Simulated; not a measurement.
# Sb2Be2Na2, PBE: a self-consistent calculation at fixed positions

Program: an electronic-structure code (development build), plane waves with its own PAW datasets. The cell is strained, with displaced atoms. It was generated, and needn't be a real material.

## Input

Lengths are in Å, energies in eV and positions fractional. Keys for the starting density, mixing and convergence are left out.

```yaml
crystal:
  lattice:
    - [4.125021, 0.103418, -0.096966]
    - [-1.972947, 3.52679, 0.148345]
    - [-0.21808, 0.259337, 9.037785]
  atoms:
    - { symbol: Sb, position: [0.306668, 0.687597, 0.255046] }
    - { symbol: Sb, position: [0.719716, 0.353119, 0.739786] }
    - { symbol: Be, position: [0.342633, 0.692033, 0.757322] }
    - { symbol: Be, position: [0.672813, 0.328959, 0.242712] }
    - { symbol: Na, position: [0.965224, 0.005791, 0.994989] }
    - { symbol: Na, position: [0.033956, 0.993956, 0.502419] }
kpoints:
  mp_grid: { grid: [5, 5, 2], shift: [0.5, 0.0, 0.5] }
magnetization:
  spin_polarized: false
scf:
  occupations: { method: fermi_dirac }
  lower_state_search: "off"
hamiltonian:
  pseudopotentials: { kind: paw }
  xc: pbe
basis:
  ecutwfc: 420
```

## Result

- Free energy: -16127.9629 eV per cell, -2687.9938 eV per atom (its zero depends on the PAW datasets)
- Energy extrapolated to zero smearing: -16127.9570 eV per cell
- Valence electrons: 52
- k-points at the start of the run: 25
- Spin: not polarised

Electrons near each atom are the smooth valence density's integral over a sphere (radii in Å: Sb 1.40, Be 1.31, Na 1.40). The spheres may overlap, only waves up to 11 Å⁻¹ are summed, and the values aren't ionic charges.

| Atom | Electrons |
|---|---|
| Sb 1 | 13.34 |
| Sb 2 | 13.35 |
| Be 3 | 1.88 |
| Be 4 | 1.88 |
| Na 5 | 8.27 |
| Na 6 | 8.28 |

Long-wave Fourier components of the smooth valence density, as the integral over the cell of the density times exp(-iG·r), in electrons:

| h k l | d, Å | Re | Im |
|---|---|---|---|
| 0 0 1 | 9.019 | -1.19 | 0.37 |
| 0 0 2 | 4.509 | -10.3 | -0.51 |
| 1 0 0 | 3.650 | 7.50 | 0.55 |
| 0 1 0 | 3.571 | 3.41 | 1.36 |
| 1 -1 0 | 3.489 | -1.32 | -0.63 |
| 1 0 -1 | 3.401 | 17.9 | 0.83 |
| 0 1 1 | 3.388 | 16.1 | -2.07 |
| 1 0 1 | 3.367 | -17.4 | 4.49 |
| 1 -1 -1 | 3.334 | -12.0 | 2.81 |
| 0 1 -1 | 3.255 | -14.7 | 1.40 |
| 1 -1 1 | 3.179 | 12.8 | 4.55 |
| 0 0 3 | 3.006 | 2.36 | 1.05 |
| 0 1 2 | 2.882 | 20.5 | -0.47 |
| 1 -1 -2 | 2.859 | 26.4 | -0.01 |

This state isn't known to be the ground state.
